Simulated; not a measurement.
# Cu2Ca3Zn2P4, PBE: a self-consistent calculation at fixed positions

Program: an electronic-structure code (development build), plane waves with its own PAW datasets. The cell is strained, with displaced atoms. It was generated, and needn't be a real material.

## Input

Lengths are in Å, energies in eV and positions fractional. Keys for the starting density, mixing and convergence are left out.

```yaml
crystal:
  lattice:
    - [3.99658, -0.03667, -0.033695]
    - [-2.030047, 3.46736, 0.03316]
    - [-0.121984, 0.068188, 14.746016]
  atoms:
    - { symbol: Cu, position: [0.352871, 0.71556, 0.137286] }
    - { symbol: Cu, position: [0.674784, 0.326085, 0.861955] }
    - { symbol: Ca, position: [0.009442, 0.959586, 0.002183] }
    - { symbol: Zn, position: [0.307836, 0.620924, 0.561698] }
    - { symbol: Zn, position: [0.668721, 0.355541, 0.431834] }
    - { symbol: P, position: [0.366283, 0.677793, 0.863403] }
    - { symbol: P, position: [0.68001, 0.358156, 0.130783] }
    - { symbol: Ca, position: [0.994869, 0.983122, 0.260441] }
    - { symbol: Ca, position: [0.034378, 0.025331, 0.71806] }
    - { symbol: P, position: [0.332228, 0.634464, 0.383602] }
    - { symbol: P, position: [0.706698, 0.300773, 0.618772] }
kpoints:
  mp_grid: { grid: [5, 5, 2], shift: [0.0, 0.5, 0.0] }
magnetization:
  spin_polarized: false
scf:
  occupations: { method: fermi_dirac }
  lower_state_search: "off"
hamiltonian:
  pseudopotentials: { kind: paw }
  xc: pbe
basis:
  ecutwfc: 420
```

## Result

- Free energy: -28369.6749 eV per cell, -2579.0614 eV per atom (its zero depends on the PAW datasets)
- Energy extrapolated to zero smearing: -28369.6563 eV per cell
- Valence electrons: 112
- k-points at the start of the run: 26
- Spin: not polarised

Electrons near each atom are the smooth valence density's integral over a sphere (radii in Å: Cu 1.40, Ca 1.40, Zn 1.40, P 1.39). The spheres may overlap, only waves up to 11 Å⁻¹ are summed, and the values aren't ionic charges.

| Atom | Electrons |
|---|---|
| Cu 1 | 18.89 |
| Cu 2 | 18.82 |
| Ca 3 | 8.52 |
| Zn 4 | 11.37 |
| Zn 5 | 11.37 |
| P 6 | 4.70 |
| P 7 | 4.80 |
| Ca 8 | 8.52 |
| Ca 9 | 8.61 |
| P 10 | 4.68 |
| P 11 | 4.72 |

Long-wave Fourier components of the smooth valence density, as its integral over the cell times exp(-iG·r), in electrons:

| h k l | d, Å | Re | Im |
|---|---|---|---|
| 0 0 1 | 14.744 | 9.17 | -0.50 |
| 0 0 2 | 7.372 | 1.34 | -1.95 |
| 0 0 3 | 4.915 | -24.1 | -0.15 |
| 0 0 4 | 3.686 | -24.0 | 2.12 |
| 1 -1 0 | 3.485 | -12.3 | -2.59 |
| 0 1 0 | 3.449 | -8.87 | 1.50 |
| 1 0 0 | 3.430 | -9.70 | -0.01 |
| 1 -1 -1 | 3.406 | -11.8 | -3.19 |
| 1 -1 1 | 3.377 | 9.88 | -3.19 |
| 0 1 1 | 3.365 | 26.5 | 1.41 |
| 0 1 -1 | 3.351 | -9.18 | 6.24 |
| 1 0 -1 | 3.348 | 12.3 | -0.33 |
| 1 0 1 | 3.334 | -11.2 | 3.41 |
| 1 -1 -2 | 3.174 | -35.2 | -0.76 |

This state isn't known to be the ground state.
